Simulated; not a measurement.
# AlF6Pt, r2SCAN: a self-consistent calculation at fixed positions

Program: an electronic-structure code (development build), plane waves with its own PAW datasets. The cell is a known structure type with other elements put in, at an estimated volume. It was generated, and needn't be a real material.

## Input

Lengths are in Å, energies in eV and positions fractional. Keys for the starting density, mixing and convergence are left out.

```yaml
crystal:
  lattice:
    - [4.979144, 0.0, 0.0]
    - [-2.489572, 4.31207, 0.0]
    - [-2.489572, 1.437357, 4.605456]
  atoms:
    - { symbol: Al, position: [0.5, 0.5, 0.5] }
    - { symbol: F, position: [0.242, 0.118, 0.751] }
    - { symbol: F, position: [0.882, 0.373, 0.751] }
    - { symbol: F, position: [0.627, 0.758, 0.751] }
    - { symbol: F, position: [0.758, 0.882, 0.249] }
    - { symbol: F, position: [0.118, 0.627, 0.249] }
    - { symbol: F, position: [0.373, 0.242, 0.249] }
    - { symbol: Pt, position: [0.0, 0.0, 0.0] }
kpoints:
  mp_grid: { grid: [5, 5, 4], shift: [0.0, 0.0, 0.5] }
magnetization:
  spin_polarized: false
scf:
  occupations: { method: fermi_dirac }
  lower_state_search: "off"
hamiltonian:
  pseudopotentials: { kind: paw }
  xc: r2scan
basis:
  ecutwfc: 500
```

## Result

- Free energy: -17935.9340 eV per cell, -2241.9918 eV per atom (its zero depends on the PAW datasets)
- Energy extrapolated to zero smearing: -17935.8779 eV per cell
- Valence electrons: 63
- k-points at the start of the run: 50
- Spin: not polarised

Electrons near each atom are the smooth valence density's integral over a sphere (radii in Å: Al 1.40, F 0.96, Pt 1.40). The spheres may overlap, only waves up to 11 Å⁻¹ are summed, and the values aren't ionic charges.

| Atom | Electrons |
|---|---|
| Al 1 | 2.57 |
| F 2 | 6.80 |
| F 3 | 6.80 |
| F 4 | 6.80 |
| F 5 | 6.80 |
| F 6 | 6.80 |
| F 7 | 6.80 |
| Pt 8 | 17.85 |

Long-wave Fourier components of the smooth valence density, as its integral over the cell times exp(-iG·r), in electrons:

| h k l | d, Å | Re | Im |
|---|---|---|---|
| 0 0 1 | 4.606 | 13.1 | 0.00 |
| 0 1 0 | 4.116 | 13.4 | 0.00 |
| 1 0 0 | 4.116 | 13.4 | 0.00 |
| 1 -1 -1 | 4.116 | 13.4 | 0.00 |
| 0 1 1 | 3.658 | 17.6 | 0.00 |
| 1 0 -1 | 3.658 | 17.6 | 0.00 |
| 1 -1 0 | 3.658 | 17.6 | 0.00 |
| 0 1 -1 | 2.696 | 5.76 | 0.00 |
| 1 0 1 | 2.696 | 5.76 | 0.00 |
| 1 -1 -2 | 2.696 | 5.76 | 0.00 |
| 1 1 0 | 2.490 | -4.87 | 0.00 |
| 1 -2 -1 | 2.490 | -4.87 | 0.00 |
| 2 -1 -1 | 2.490 | -4.87 | 0.00 |
| 0 1 2 | 2.327 | 7.41 | 0.00 |

This state isn't known to be the ground state.
